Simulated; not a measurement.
# K3Br3, r2SCAN0: a self-consistent calculation at fixed positions

Program: an electronic-structure code (development build), plane waves with its own PAW datasets. The cell is a known structure type with other elements put in, at an estimated volume, with no exact symmetry. It was generated, and needn't be a real material.

## Input

Lengths are in Å, energies in eV and positions fractional. Keys for the starting density, mixing and convergence are left out.

```yaml
crystal:
  lattice:
    - [2.35723241, 4.01643302, -0.01860372]
    - [-4.65688393, -0.0332561, 0.0558012]
    - [-0.15333716, 0.02949874, 12.48535083]
  atoms:
    - { symbol: K, position: [0.98839, 0.96074, 0.43727] }
    - { symbol: K, position: [0.948488, 0.983783, 0.768278] }
    - { symbol: K, position: [0.002517, 0.008472, 0.085396] }
    - { symbol: Br, position: [0.642304, 0.263267, 0.606923] }
    - { symbol: Br, position: [0.709721, 0.297973, 0.936411] }
    - { symbol: Br, position: [0.643213, 0.313581, 0.262734] }
kpoints:
  mp_grid: { grid: [3, 3, 1], shift: [0, 0, 0] }
magnetization:
  spin_polarized: false
scf:
  occupations: { method: fermi_dirac }
hamiltonian:
  pseudopotentials: { kind: paw }
  xc: r2scan0
basis:
  ecutwfc: 500
```

## Result

The hybrid ran on the mesh above. Its free energy and density were then corrected to a 5×5×2 mesh, by adding the change that an r2SCAN run showed between the two meshes.

- Free energy: -13015.6815 eV per cell, -2169.2802 eV per atom (its zero depends on the PAW datasets)
- Valence electrons: 48
- k-points at the start of the run: 5
- Spin: not polarised

Electrons near each atom are the smooth valence density's integral over a sphere (radii in Å: K 1.40, Br 1.40). The spheres may overlap, only waves up to 11 Å⁻¹ are summed, and the values aren't ionic charges.

| Atom | Electrons |
|---|---|
| K 1 | 7.80 |
| K 2 | 7.82 |
| K 3 | 7.82 |
| Br 4 | 6.12 |
| Br 5 | 6.14 |
| Br 6 | 6.10 |

Long-wave Fourier components of the smooth valence density, as its integral over the cell times exp(-iG·r), in electrons:

| h k l | d, Å | Re | Im |
|---|---|---|---|
| 0 0 1 | 12.482 | 0.83 | 0.90 |
| 0 0 2 | 6.241 | 1.13 | -0.16 |
| 0 0 3 | 4.161 | -0.01 | -5.19 |
| 1 -1 0 | 4.049 | 9.30 | -8.87 |
| 1 0 0 | 3.999 | 11.7 | 13.5 |
| 0 1 0 | 3.999 | 15.0 | -10.9 |
| 1 -1 -1 | 3.873 | 2.26 | 2.68 |
| 0 1 1 | 3.834 | -0.17 | -0.11 |
| 1 -1 1 | 3.831 | -3.00 | 1.04 |
| 1 0 1 | 3.814 | -0.55 | 1.51 |
| 1 0 -1 | 3.803 | 3.73 | -0.20 |
| 0 1 -1 | 3.782 | -0.38 | -3.23 |
| 1 -1 -2 | 3.426 | 0.18 | -0.84 |
| 0 1 2 | 3.403 | -0.20 | -0.18 |

This state isn't known to be the ground state.
